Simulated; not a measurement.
# Hf2Rh, r2SCAN with spin-orbit coupling: a self-consistent calculation at fixed positions

Program: an electronic-structure code (development build), plane waves with its own PAW datasets. The cell is a known structure type with other elements put in, at an estimated volume. It was generated, and needn't be a real material.

## Input

Lengths are in Å, energies in eV and positions fractional. Keys for the starting density, mixing and convergence are left out.

```yaml
crystal:
  lattice:
    - [0.0, 3.113025, 0.0]
    - [3.113025, 0.0, 0.0]
    - [1.556512, 1.556512, -5.591141]
  atoms:
    - { symbol: Hf, position: [0.34, 0.34, 0.32] }
    - { symbol: Hf, position: [0.66, 0.66, 0.68] }
    - { symbol: Rh, position: [0.0, 0.0, 0.0] }
kpoints:
  mp_grid: { grid: [6, 6, 3], shift: [0.0, 0.0, 0.5] }
magnetization:
  noncollinear: true
  spin_orbit: true
scf:
  occupations: { method: gaussian, width: 0.1733 }
hamiltonian:
  pseudopotentials: { kind: paw_fr }
  xc: r2scan
basis:
  ecutwfc: 500
```

## Result

- Free energy: -37825.2125 eV per cell, -12608.4042 eV per atom (its zero depends on the PAW datasets)
- Energy extrapolated to zero smearing: -37825.1988 eV per cell
- Valence electrons: 69
- k-points at the start of the run: 34
- Spin: spinor wavefunctions, with every site's spin moment under 0.01 μB

Electrons near each atom are the smooth valence density's integral over a sphere (radii in Å: Hf 1.40, Rh 1.40). The spheres may overlap, only waves up to 11 Å⁻¹ are summed, and the values aren't ionic charges.

| Atom | Electrons |
|---|---|
| Hf 1 | 24.15 |
| Hf 2 | 24.15 |
| Rh 3 | 16.38 |

Long-wave Fourier components of the smooth valence density, as the integral over the cell of the density times exp(-iG·r), in electrons:

| h k l | d, Å | Re | Im |
|---|---|---|---|
| 0 0 1 | 5.591 | -4.69 | 0.00 |
| 0 1 0 | 2.999 | -7.91 | 0.00 |
| 0 1 1 | 2.999 | -7.90 | 0.00 |
| 1 0 0 | 2.999 | -7.91 | 0.00 |
| 1 0 1 | 2.999 | -7.90 | 0.00 |
| 0 0 2 | 2.796 | -10.9 | 0.00 |
| 0 1 2 | 2.389 | 37.4 | 0.00 |
| 1 0 2 | 2.389 | 37.4 | 0.00 |
| 0 1 -1 | 2.389 | 37.4 | 0.00 |
| 1 0 -1 | 2.389 | 37.4 | 0.00 |
| 1 1 1 | 2.201 | 34.5 | 0.00 |
| 1 -1 0 | 2.201 | 34.5 | 0.00 |
| 1 1 0 | 2.048 | -3.67 | 0.00 |
| 1 1 2 | 2.048 | -3.66 | 0.00 |

This state isn't known to be the ground state.
